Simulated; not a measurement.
# WBa2CdO6, r2SCAN with spin-orbit coupling: a self-consistent calculation at fixed positions

Program: an electronic-structure code (development build), plane waves with its own PAW datasets. The cell is a known structure type with other elements put in, at an estimated volume. It was generated, and needn't be a real material.

## Input

Lengths are in Å, energies in eV and positions fractional. Keys for the starting density, mixing and convergence are left out.

```yaml
crystal:
  lattice:
    - [0.0, 4.170725, 4.170725]
    - [4.170725, 0.0, 4.170725]
    - [4.170725, 4.170725, 0.0]
  atoms:
    - { symbol: W, position: [0.0, 0.0, 0.0] }
    - { symbol: Ba, position: [0.25, 0.25, 0.25] }
    - { symbol: Ba, position: [0.75, 0.75, 0.75] }
    - { symbol: Cd, position: [0.5, 0.5, 0.5] }
    - { symbol: O, position: [0.776, 0.224, 0.224] }
    - { symbol: O, position: [0.224, 0.776, 0.224] }
    - { symbol: O, position: [0.224, 0.776, 0.776] }
    - { symbol: O, position: [0.776, 0.224, 0.776] }
    - { symbol: O, position: [0.224, 0.224, 0.776] }
    - { symbol: O, position: [0.776, 0.776, 0.224] }
kpoints:
  mp_grid: { grid: [4, 4, 4], shift: [0.0, 0.0, 0.0] }
magnetization:
  noncollinear: true
  spin_orbit: true
scf:
  occupations: { method: fermi_dirac, width: 0.0948 }
hamiltonian:
  pseudopotentials: { kind: paw_fr }
  xc: r2scan
basis:
  ecutwfc: 500
```

## Result

- Free energy: -33957.0714 eV per cell, -3395.7071 eV per atom (its zero depends on the PAW datasets)
- Energy extrapolated to zero smearing: -33957.0714 eV per cell
- Valence electrons: 90
- k-points at the start of the run: 8
- Spin: spinor wavefunctions, with every site's spin moment under 0.01 μB

Electrons near each atom are the smooth valence density's integral over a sphere (radii in Å: W 1.40, Ba 1.40, Cd 1.40, O 0.95). The spheres may overlap, only waves up to 11 Å⁻¹ are summed, and the values aren't ionic charges.

| Atom | Electrons |
|---|---|
| W 1 | 14.07 |
| Ba 2 | 7.34 |
| Ba 3 | 7.34 |
| Cd 4 | 18.71 |
| O 5 | 5.80 |
| O 6 | 5.80 |
| O 7 | 5.80 |
| O 8 | 5.80 |
| O 9 | 5.80 |
| O 10 | 5.80 |

Long-wave Fourier components of the smooth valence density, as its integral over the cell times exp(-iG·r), in electrons:

| h k l | d, Å | Re | Im |
|---|---|---|---|
| 0 0 1 | 4.816 | -1.09 | 0.00 |
| 0 1 0 | 4.816 | -1.09 | 0.00 |
| 1 0 0 | 4.816 | -1.09 | 0.00 |
| 1 1 1 | 4.816 | -1.09 | 0.00 |
| 0 1 1 | 4.171 | 25.6 | 0.00 |
| 1 0 1 | 4.171 | 25.6 | 0.00 |
| 1 1 0 | 4.171 | 25.6 | 0.00 |
| 0 1 -1 | 2.949 | 18.8 | 0.00 |
| 1 0 -1 | 2.949 | 18.8 | 0.00 |
| 1 1 2 | 2.949 | 18.8 | 0.00 |
| 1 2 1 | 2.949 | 18.8 | 0.00 |
| 1 -1 0 | 2.949 | 18.8 | 0.00 |
| 2 1 1 | 2.949 | 18.8 | 0.00 |
| 0 1 2 | 2.515 | -7.29 | 0.00 |

This state isn't known to be the ground state.
